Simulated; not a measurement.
# SrPdSn3, r2SCAN: a self-consistent calculation at fixed positions

Program: an electronic-structure code (development build), plane waves with its own PAW datasets. The cell is strained, with displaced atoms. It was generated, and needn't be a real material.

## Input

Lengths are in Å, energies in eV and positions fractional. Keys for the starting density, mixing and convergence are left out.

```yaml
crystal:
  lattice:
    - [-0.031374, 4.699801, -0.059382]
    - [4.865718, -0.031374, -0.005372]
    - [2.423469, 2.403823, -5.706501]
  atoms:
    - { symbol: Sr, position: [0.993164, 0.018097, 0.005895] }
    - { symbol: Pd, position: [0.589419, 0.640823, 0.687799] }
    - { symbol: Sn, position: [0.672062, 0.186783, 0.521449] }
    - { symbol: Sn, position: [0.239721, 0.75463, 0.511499] }
    - { symbol: Sn, position: [0.398175, 0.408979, 0.150839] }
kpoints:
  mp_grid: { grid: [4, 4, 3], shift: [0.5, 0.0, 0.5] }
magnetization:
  spin_polarized: false
scf:
  occupations: { method: gaussian, width: 0.0192 }
  lower_state_search: "off"
hamiltonian:
  pseudopotentials: { kind: paw }
  xc: r2scan
basis:
  ecutwfc: 500
```

## Result

- Free energy: -28658.6058 eV per cell, -5731.7212 eV per atom (its zero depends on the PAW datasets)
- Energy extrapolated to zero smearing: -28658.6058 eV per cell
- Valence electrons: 70
- k-points at the start of the run: 24
- Spin: not polarised

Electrons near each atom are the smooth valence density's integral over a sphere (radii in Å: Sr 1.40, Pd 1.40, Sn 1.40). The spheres may overlap, only waves up to 11 Å⁻¹ are summed, and the values aren't ionic charges.

| Atom | Electrons |
|---|---|
| Sr 1 | 8.01 |
| Pd 2 | 17.68 |
| Sn 3 | 12.36 |
| Sn 4 | 12.45 |
| Sn 5 | 12.29 |

Long-wave Fourier components of the smooth valence density, as its integral over the cell times exp(-iG·r), in electrons:

| h k l | d, Å | Re | Im |
|---|---|---|---|
| 0 0 1 | 5.673 | -14.9 | 7.22 |
| 0 1 1 | 4.476 | -14.2 | -10.4 |
| 0 1 0 | 4.468 | -7.35 | 5.69 |
| 1 0 1 | 4.380 | -2.32 | -10.5 |
| 1 0 0 | 4.303 | -18.5 | 0.51 |
| 1 -1 0 | 3.402 | 8.27 | 3.82 |
| 1 1 1 | 3.358 | 9.26 | 2.21 |
| 0 1 2 | 2.990 | 16.5 | 5.78 |
| 1 0 2 | 2.983 | 11.0 | 10.0 |
| 0 1 -1 | 2.982 | 11.5 | -6.22 |
| 1 -1 1 | 2.939 | 18.0 | 2.87 |
| 1 1 2 | 2.914 | 15.9 | 5.11 |
| 1 0 -1 | 2.911 | 17.4 | 0.42 |
| 1 -1 -1 | 2.897 | 23.2 | -0.68 |

This state isn't known to be the ground state.
